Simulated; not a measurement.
# I4Au4, r2SCAN: a self-consistent calculation at fixed positions

Program: an electronic-structure code (development build), plane waves with its own PAW datasets. The cell is a known structure type with other elements put in, at an estimated volume. It was generated, and needn't be a real material.

## Input

Lengths are in Å, energies in eV and positions fractional. Keys for the starting density, mixing and convergence are left out.

```yaml
crystal:
  lattice:
    - [4.569517, 0.0, 0.0]
    - [0.0, 4.569517, 0.0]
    - [0.0, 0.0, 12.919308]
  atoms:
    - { symbol: I, position: [0.25, 0.25, 0.157] }
    - { symbol: I, position: [0.25, 0.25, 0.657] }
    - { symbol: I, position: [0.75, 0.75, 0.343] }
    - { symbol: I, position: [0.75, 0.75, 0.843] }
    - { symbol: Au, position: [0.0, 0.0, 0.0] }
    - { symbol: Au, position: [0.5, 0.0, 0.5] }
    - { symbol: Au, position: [0.5, 0.5, 0.0] }
    - { symbol: Au, position: [0.0, 0.5, 0.5] }
kpoints:
  mp_grid: { grid: [4, 4, 2], shift: [0.5, 0.5, 0.5] }
magnetization:
  spin_polarized: false
scf:
  occupations: { method: fermi_dirac }
  lower_state_search: "off"
hamiltonian:
  pseudopotentials: { kind: paw }
  xc: r2scan
basis:
  ecutwfc: 500
```

## Result

- Free energy: -82766.7355 eV per cell, -10345.8419 eV per atom (its zero depends on the PAW datasets)
- Energy extrapolated to zero smearing: -82766.7355 eV per cell
- Valence electrons: 144
- k-points at the start of the run: 3
- Spin: not polarised

Electrons near each atom are the smooth valence density's integral over a sphere (radii in Å: I 1.40, Au 1.40). The spheres may overlap, only waves up to 11 Å⁻¹ are summed, and the values aren't ionic charges.

| Atom | Electrons |
|---|---|
| I 1 | 15.14 |
| I 2 | 15.14 |
| I 3 | 15.14 |
| I 4 | 15.14 |
| Au 5 | 17.83 |
| Au 6 | 17.83 |
| Au 7 | 17.83 |
| Au 8 | 17.83 |

Long-wave Fourier components of the smooth valence density, as its integral over the cell times exp(-iG·r), in electrons:

| h k l | d, Å | Re | Im |
|---|---|---|---|
| 0 0 2 | 6.460 | 44.6 | 0.00 |
| 0 1 2 | 3.731 | -43.5 | 0.00 |
| 0 1 -2 | 3.731 | 43.5 | 0.00 |
| 1 0 2 | 3.731 | -43.5 | 0.00 |
| 1 0 -2 | 3.731 | 43.5 | 0.00 |
| 1 1 0 | 3.231 | -42.6 | 0.00 |
| 1 -1 0 | 3.231 | 42.6 | 0.00 |
| 0 0 4 | 3.230 | 20.0 | 0.00 |
| 1 1 1 | 3.135 | 48.6 | 0.00 |
| 1 1 -1 | 3.135 | 48.6 | 0.00 |
| 1 -1 1 | 3.135 | 48.6 | 0.00 |
| 1 -1 -1 | 3.135 | 48.6 | 0.00 |
| 1 1 2 | 2.890 | 15.3 | 0.00 |
| 1 1 -2 | 2.890 | 15.3 | 0.00 |

This state isn't known to be the ground state.
